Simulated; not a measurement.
# La2Pd2Y2O6, r2SCAN: a self-consistent calculation at fixed positions

Program: an electronic-structure code (development build), plane waves with its own PAW datasets. The cell is a known structure type with other elements put in, at an estimated volume. It was generated, and needn't be a real material.

## Input

Lengths are in Å, energies in eV and positions fractional. Keys for the starting density, mixing and convergence are left out.

```yaml
crystal:
  lattice:
    - [0.0, 3.787671, 0.0]
    - [6.309016, -1.893835, 0.0]
    - [1.780789, 0.0, -6.855203]
  atoms:
    - { symbol: La, position: [0.65042, 0.30084, 0.92262] }
    - { symbol: La, position: [0.34958, 0.69916, 0.07738] }
    - { symbol: Pd, position: [0.007, 0.014, 0.22078] }
    - { symbol: Pd, position: [0.993, 0.986, 0.77922] }
    - { symbol: "Y", position: [0.35653, 0.71306, 0.56387] }
    - { symbol: "Y", position: [0.64347, 0.28694, 0.43613] }
    - { symbol: O, position: [0.8305, 0.661, 0.869] }
    - { symbol: O, position: [0.1695, 0.339, 0.131] }
    - { symbol: O, position: [0.4938, 0.9876, 0.8054] }
    - { symbol: O, position: [0.5062, 0.0124, 0.1946] }
    - { symbol: O, position: [0.1523, 0.3046, 0.726] }
    - { symbol: O, position: [0.8477, 0.6954, 0.274] }
kpoints:
  mp_grid: { grid: [5, 3, 3], shift: [0.5, 0.0, 0.0] }
magnetization:
  spin_polarized: false
scf:
  occupations: { method: fermi_dirac, width: 0.0883 }
  lower_state_search: "off"
hamiltonian:
  pseudopotentials: { kind: paw }
  xc: r2scan
basis:
  ecutwfc: 500
```

## Result

- Free energy: -37638.8718 eV per cell, -3136.5726 eV per atom (its zero depends on the PAW datasets)
- Energy extrapolated to zero smearing: -37638.8009 eV per cell
- Valence electrons: 116
- k-points at the start of the run: 23
- Spin: not polarised

Electrons near each atom are the smooth valence density's integral over a sphere (radii in Å: La 1.40, Pd 1.40, Y 1.40, O 0.95). The spheres may overlap, only waves up to 11 Å⁻¹ are summed, and the values aren't ionic charges.

| Atom | Electrons |
|---|---|
| La 1 | 8.63 |
| La 2 | 8.63 |
| Pd 3 | 18.27 |
| Pd 4 | 18.27 |
| Y 5 | 8.79 |
| Y 6 | 8.79 |
| O 7 | 5.80 |
| O 8 | 5.80 |
| O 9 | 5.92 |
| O 10 | 5.92 |
| O 11 | 5.76 |
| O 12 | 5.76 |

Long-wave Fourier components of the smooth valence density, as its integral over the cell times exp(-iG·r), in electrons:

| h k l | d, Å | Re | Im |
|---|---|---|---|
| 0 0 1 | 6.855 | 14.6 | 0.00 |
| 0 1 0 | 6.106 | 24.1 | 0.00 |
| 0 1 1 | 5.264 | 5.66 | 0.00 |
| 0 1 -1 | 4.079 | 4.68 | 0.00 |
| 1 0 0 | 3.618 | 13.1 | 0.00 |
| 1 -1 0 | 3.618 | 13.1 | 0.00 |
| 0 0 2 | 3.428 | -26.9 | 0.00 |
| 0 1 2 | 3.373 | -26.8 | 0.00 |
| 1 0 1 | 3.303 | 5.81 | 0.00 |
| 1 -1 -1 | 3.303 | 5.81 | 0.00 |
| 1 -1 1 | 3.105 | 4.20 | 0.00 |
| 1 0 -1 | 3.105 | 4.20 | 0.00 |
| 0 2 1 | 3.093 | 2.69 | 0.00 |
| 0 2 0 | 3.053 | 5.07 | 0.00 |

This state isn't known to be the ground state.
